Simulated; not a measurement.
# Li4Mn2Si2O8, BLYP: a self-consistent calculation at fixed positions

Program: an electronic-structure code (development build), plane waves with its own PAW datasets. The cell is strained, with displaced atoms. It was generated, and needn't be a real material.

## Input

Lengths are in Å, energies in eV and positions fractional. Keys for the starting density, mixing and convergence are left out.

```yaml
crystal:
  lattice:
    - [6.352824, -0.035683, 0.078855]
    - [-0.030339, 5.369163, 0.038478]
    - [0.062058, 0.035616, 4.978888]
  atoms:
    - { symbol: Li, position: [0.75149, 0.831173, 0.989896] }
    - { symbol: Li, position: [0.747368, 0.17205, 0.479582] }
    - { symbol: Li, position: [0.264498, 0.843263, 0.980145] }
    - { symbol: Li, position: [0.264657, 0.171349, 0.489738] }
    - { symbol: Mn, position: [0.504771, 0.327406, 0.994231] }
    - { symbol: Mn, position: [0.992944, 0.659356, 0.494199] }
    - { symbol: Si, position: [0.998516, 0.315227, 0.969324] }
    - { symbol: Si, position: [0.504516, 0.692931, 0.482127] }
    - { symbol: O, position: [0.485741, 0.694595, 0.143843] }
    - { symbol: O, position: [0.995073, 0.325584, 0.651299] }
    - { symbol: O, position: [0.501154, 0.401726, 0.59132] }
    - { symbol: O, position: [0.997257, 0.596383, 0.080128] }
    - { symbol: O, position: [0.78301, 0.18441, 0.098497] }
    - { symbol: O, position: [0.71812, 0.816373, 0.61766] }
    - { symbol: O, position: [0.203377, 0.194865, 0.102411] }
    - { symbol: O, position: [0.287683, 0.82504, 0.606517] }
kpoints:
  mp_grid: { grid: [3, 4, 4], shift: [0.0, 0.5, 0.5] }
magnetization:
  spin_polarized: false
scf:
  occupations: { method: fermi_dirac, width: 0.0812 }
  lower_state_search: "off"
hamiltonian:
  pseudopotentials: { kind: paw }
  xc: blyp
basis:
  ecutwfc: 420
```

## Result

- Free energy: -14477.6267 eV per cell, -904.8517 eV per atom (its zero depends on the PAW datasets)
- Energy extrapolated to zero smearing: -14477.4776 eV per cell
- Valence electrons: 98
- k-points at the start of the run: 24
- Spin: not polarised

Electrons near each atom are the smooth valence density's integral over a sphere (radii in Å: Li 1.40, Mn 1.40, Si 1.40, O 0.95). The spheres may overlap, only waves up to 11 Å⁻¹ are summed, and the values aren't ionic charges.

| Atom | Electrons |
|---|---|
| Li 1 | 3.68 |
| Li 2 | 3.54 |
| Li 3 | 3.82 |
| Li 4 | 3.49 |
| Mn 5 | 14.45 |
| Mn 6 | 14.50 |
| Si 7 | 7.58 |
| Si 8 | 6.64 |
| O 9 | 5.80 |
| O 10 | 5.90 |
| O 11 | 5.82 |
| O 12 | 5.83 |
| O 13 | 5.86 |
| O 14 | 5.82 |
| O 15 | 5.85 |
| O 16 | 5.82 |

Long-wave Fourier components of the smooth valence density, as its integral over the cell times exp(-iG·r), in electrons:

| h k l | d, Å | Re | Im |
|---|---|---|---|
| 1 0 0 | 6.351 | -0.11 | 1.07 |
| 0 1 0 | 5.369 | -14.9 | -0.68 |
| 0 0 1 | 4.977 | 0.97 | 1.28 |
| 1 -1 0 | 4.123 | -2.01 | -9.95 |
| 1 1 0 | 4.077 | -1.70 | 8.83 |
| 1 0 1 | 3.966 | -14.3 | -0.55 |
| 1 0 -1 | 3.871 | -13.2 | 0.28 |
| 0 1 1 | 3.677 | 0.13 | -19.4 |
| 0 1 -1 | 3.624 | 1.37 | -18.9 |
| 1 1 1 | 3.197 | 7.85 | 0.03 |
| 1 -1 1 | 3.183 | 6.98 | 1.58 |
| 2 0 0 | 3.175 | 17.6 | 1.80 |
| 1 -1 -1 | 3.167 | 5.53 | 0.50 |
| 1 1 -1 | 3.113 | 7.39 | 0.42 |

This state isn't known to be the ground state.
